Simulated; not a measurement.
# B6Ni3Er2, PBE: a self-consistent calculation at fixed positions

Program: an electronic-structure code (development build), plane waves with its own PAW datasets. The cell is disordered. It was generated, and needn't be a real material.

## Input

Lengths are in Å, energies in eV and positions fractional. Keys for the starting density, mixing and convergence are left out.

```yaml
crystal:
  lattice:
    - [5.508929, 0.132624, -0.412975]
    - [-0.503449, 5.132766, -0.475291]
    - [-0.506129, 0.717202, 4.119787]
  atoms:
    - { symbol: B, position: [0.129806, 0.664065, 0.721918] }
    - { symbol: B, position: [0.127529, 0.354297, 0.545599] }
    - { symbol: Ni, position: [0.809113, 0.465186, 0.632645] }
    - { symbol: B, position: [0.371017, 0.704452, 0.260921] }
    - { symbol: B, position: [0.694523, 0.733349, 0.268292] }
    - { symbol: B, position: [0.940697, 0.745205, 0.034743] }
    - { symbol: B, position: [0.06887, 0.985264, 0.57358] }
    - { symbol: Ni, position: [0.772983, 0.345235, 0.139205] }
    - { symbol: Ni, position: [0.451017, 0.500029, 0.777293] }
    - { symbol: Er, position: [0.593214, 0.992796, 0.73933] }
    - { symbol: Er, position: [0.202042, 0.151713, 0.088804] }
kpoints:
  mp_grid: { grid: [4, 4, 5], shift: [0.5, 0.0, 0.0] }
magnetization:
  spin_polarized: false
scf:
  occupations: { method: fermi_dirac }
  lower_state_search: "off"
hamiltonian:
  pseudopotentials: { kind: paw }
  xc: pbe
basis:
  ecutwfc: 420
```

## Result

- Free energy: -42622.0870 eV per cell, -3874.7352 eV per atom (its zero depends on the PAW datasets)
- Energy extrapolated to zero smearing: -42621.5944 eV per cell
- Valence electrons: 116
- k-points at the start of the run: 40
- Spin: not polarised

Electrons near each atom are the smooth valence density's integral over a sphere (radii in Å: B 1.15, Ni 1.38, Er 1.40). The spheres may overlap, only waves up to 11 Å⁻¹ are summed, and the values aren't ionic charges.

| Atom | Electrons |
|---|---|
| B 1 | 3.15 |
| B 2 | 3.12 |
| Ni 3 | 18.68 |
| B 4 | 2.62 |
| B 5 | 2.98 |
| B 6 | 2.83 |
| B 7 | 2.86 |
| Ni 8 | 18.20 |
| Ni 9 | 18.42 |
| Er 10 | 20.38 |
| Er 11 | 20.55 |

Long-wave Fourier components of the smooth valence density, as its integral over the cell times exp(-iG·r), in electrons:

| h k l | d, Å | Re | Im |
|---|---|---|---|
| 1 0 0 | 5.420 | -12.3 | 15.8 |
| 0 1 0 | 5.151 | -12.9 | -24.2 |
| 0 0 1 | 4.123 | 13.2 | 21.9 |
| 1 -1 0 | 3.831 | -3.50 | -9.00 |
| 1 1 0 | 3.643 | -1.46 | -23.8 |
| 1 0 -1 | 3.618 | 8.56 | 12.2 |
| 0 1 1 | 3.352 | -3.67 | -21.5 |
| 1 -1 -1 | 3.116 | 21.6 | 2.16 |
| 0 1 -1 | 3.101 | 19.2 | -6.58 |
| 1 0 1 | 3.024 | -9.10 | -33.1 |
| 1 1 -1 | 2.826 | 19.1 | -1.22 |
| 2 0 0 | 2.710 | -16.8 | -2.42 |
| 1 1 1 | 2.643 | -12.1 | -7.64 |
| 0 2 0 | 2.576 | 25.3 | 5.55 |

This state isn't known to be the ground state.
